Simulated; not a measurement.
# O4Ba2Pb, a composed functional: a self-consistent calculation at fixed positions

Program: an electronic-structure code (development build), plane waves with its own PAW datasets. The cell is strained, with displaced atoms. It was generated, and needn't be a real material.

## Input

Lengths are in Å, energies in eV and positions fractional. Keys for the starting density, mixing and convergence are left out.

```yaml
crystal:
  lattice:
    - [-0.065442, 4.054189, 0.023682]
    - [4.30227, -0.065442, -0.026033]
    - [2.158711, 1.957714, -6.312807]
  atoms:
    - { symbol: O, position: [0.003877, 0.500987, 0.007228] }
    - { symbol: O, position: [0.51026, 0.000594, 0.000583] }
    - { symbol: Ba, position: [0.351616, 0.362608, 0.305976] }
    - { symbol: Ba, position: [0.653572, 0.670192, 0.694269] }
    - { symbol: Pb, position: [0.963654, 0.970931, 0.019982] }
    - { symbol: O, position: [0.153013, 0.15141, 0.71065] }
    - { symbol: O, position: [0.839953, 0.831582, 0.321219] }
kpoints:
  mp_grid: { grid: [3, 3, 2], shift: [0, 0, 0] }
magnetization:
  spin_polarized: false
scf:
  occupations: { method: fermi_dirac }
hamiltonian:
  pseudopotentials: { kind: paw }
  xc: { exchange: pbesol, correlation: pbesol, exx: { coeff: 0.271 } }
basis:
  ecutwfc: 420
```

## Result

The hybrid ran on the mesh above. Its free energy and density were then corrected to a 5×5×3 mesh, by adding the change that a PBEsol run showed between the two meshes.

- Free energy: -25841.1036 eV per cell, -3691.5862 eV per atom (its zero depends on the PAW datasets)
- Valence electrons: 58
- k-points at the start of the run: 10
- Spin: not polarised

Electrons near each atom are the smooth valence density's integral over a sphere (radii in Å: O 0.95, Ba 1.40, Pb 1.40). The spheres may overlap, only waves up to 11 Å⁻¹ are summed, and the values aren't ionic charges.

| Atom | Electrons |
|---|---|
| O 1 | 5.75 |
| O 2 | 5.84 |
| Ba 3 | 7.41 |
| Ba 4 | 7.43 |
| Pb 5 | 13.05 |
| O 6 | 5.73 |
| O 7 | 5.80 |

Long-wave Fourier components of the smooth valence density, as the integral over the cell of the density times exp(-iG·r), in electrons:

| h k l | d, Å | Re | Im |
|---|---|---|---|
| 0 0 1 | 6.311 | 14.2 | -1.29 |
| 0 1 1 | 4.086 | 9.83 | 1.13 |
| 0 1 0 | 4.056 | 8.96 | 2.65 |
| 1 0 0 | 3.871 | 8.84 | 2.50 |
| 1 0 1 | 3.846 | 9.61 | 0.53 |
| 0 0 2 | 3.155 | 4.02 | -1.00 |
| 0 1 2 | 3.026 | 5.43 | 0.45 |
| 1 -1 0 | 2.996 | 14.3 | 1.00 |
| 0 1 -1 | 2.989 | 4.75 | 0.03 |
| 1 0 -1 | 2.936 | 4.42 | 1.73 |
| 1 1 1 | 2.904 | 13.4 | 1.69 |
| 1 0 2 | 2.902 | 4.92 | 1.03 |
| 1 -1 -1 | 2.725 | -6.63 | 0.92 |
| 1 -1 1 | 2.689 | -6.98 | 0.24 |

This state isn't known to be the ground state.
